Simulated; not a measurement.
# Ni8Tl4Se8, a composed functional: a self-consistent calculation at fixed positions

Program: an electronic-structure code (development build), plane waves with its own PAW datasets. The cell is a crystal's, with a point defect. It was generated, and needn't be a real material.

## Input

Lengths are in Å, energies in eV and positions fractional. Keys for the starting density, mixing and convergence are left out.

```yaml
crystal:
  lattice:
    - [1.908781, 1.825878, 6.533172]
    - [7.670914, -0.043464, 0.002213]
    - [3.791993, 7.57816, -0.071807]
  atoms:
    - { symbol: Ni, position: [0.506946, 0.046669, 0.644733] }
    - { symbol: Ni, position: [0.514492, 0.548796, 0.62973] }
    - { symbol: Ni, position: [0.514911, 0.318647, 0.121067] }
    - { symbol: Tl, position: [0.501071, 0.786159, 0.131331] }
    - { symbol: Ni, position: [0.508582, 0.200768, 0.857617] }
    - { symbol: Ni, position: [0.506213, 0.693384, 0.86223] }
    - { symbol: Ni, position: [0.522183, 0.435481, 0.364816] }
    - { symbol: Ni, position: [0.519175, 0.920506, 0.38941] }
    - { symbol: Se, position: [0.740876, 0.164466, 0.305165] }
    - { symbol: Se, position: [0.730108, 0.656312, 0.336222] }
    - { symbol: Se, position: [0.7085, 0.414933, 0.82989] }
    - { symbol: Se, position: [0.716875, 0.914647, 0.807409] }
    - { symbol: Se, position: [0.277422, 0.09435, 0.171518] }
    - { symbol: Se, position: [0.287319, 0.586597, 0.191739] }
    - { symbol: Se, position: [0.269391, 0.336398, 0.68984] }
    - { symbol: Se, position: [0.285395, 0.849125, 0.659962] }
    - { symbol: Tl, position: [0.019749, 0.990751, 0.994983] }
    - { symbol: Ni, position: [0.993874, 0.497987, 0.000441] }
    - { symbol: Tl, position: [0.994926, 0.246265, 0.498353] }
    - { symbol: Tl, position: [0.981157, 0.745377, 0.510337] }
kpoints:
  mp_grid: { grid: [3, 3, 3], shift: [0.0, 0.5, 0.0] }
magnetization:
  spin_polarized: false
scf:
  occupations: { method: gaussian, width: 0.0223 }
  lower_state_search: "off"
hamiltonian:
  pseudopotentials: { kind: paw }
  xc: { exchange: { rpw86: 0.49, slater: 0.51 }, correlation: pbesol }
basis:
  ecutwfc: 420
```

## Result

- Free energy: -135097.7543 eV per cell, -6754.8877 eV per atom (its zero depends on the PAW datasets)
- Energy extrapolated to zero smearing: -135097.7518 eV per cell
- Valence electrons: 324
- k-points at the start of the run: 14
- Spin: not polarised

Electrons near each atom are the smooth valence density's integral over a sphere (radii in Å: Ni 1.38, Tl 1.40, Se 1.40). The spheres may overlap, only waves up to 11 Å⁻¹ are summed, and the values aren't ionic charges.

| Atom | Electrons |
|---|---|
| Ni 1 | 17.99 |
| Ni 2 | 17.92 |
| Ni 3 | 17.83 |
| Tl 4 | 11.96 |
| Ni 5 | 17.90 |
| Ni 6 | 17.93 |
| Ni 7 | 17.88 |
| Ni 8 | 17.87 |
| Se 9 | 15.07 |
| Se 10 | 15.29 |
| Se 11 | 15.31 |
| Se 12 | 15.40 |
| Se 13 | 15.06 |
| Se 14 | 15.43 |
| Se 15 | 15.05 |
| Se 16 | 15.16 |
| Tl 17 | 11.21 |
| Ni 18 | 16.91 |
| Tl 19 | 11.21 |
| Tl 20 | 11.22 |

Long-wave Fourier components of the smooth valence density, as the integral over the cell of the density times exp(-iG·r), in electrons:

| h k l | d, Å | Re | Im |
|---|---|---|---|
| 0 0 1 | 7.336 | -0.50 | 8.83 |
| 0 1 0 | 6.813 | -11.7 | -4.25 |
| 1 0 0 | 6.550 | -98.7 | 10.9 |
| 0 1 1 | 6.368 | -13.3 | -3.33 |
| 1 1 1 | 5.693 | 1.91 | -4.55 |
| 1 0 1 | 5.679 | 10.2 | -14.5 |
| 1 1 0 | 5.088 | -0.10 | -2.53 |
| 1 -1 0 | 4.424 | 0.80 | -6.65 |
| 1 0 -1 | 4.353 | 8.56 | 6.53 |
| 0 1 -1 | 4.241 | -7.09 | -18.3 |
| 1 1 2 | 4.074 | -2.67 | -13.1 |
| 0 1 2 | 3.924 | -11.4 | 3.38 |
| 1 -1 -1 | 3.920 | -2.21 | -6.50 |
| 1 2 1 | 3.681 | -19.9 | 11.9 |

This state isn't known to be the ground state. Spin polarisation was switched off, and a magnetic state may lie much lower.
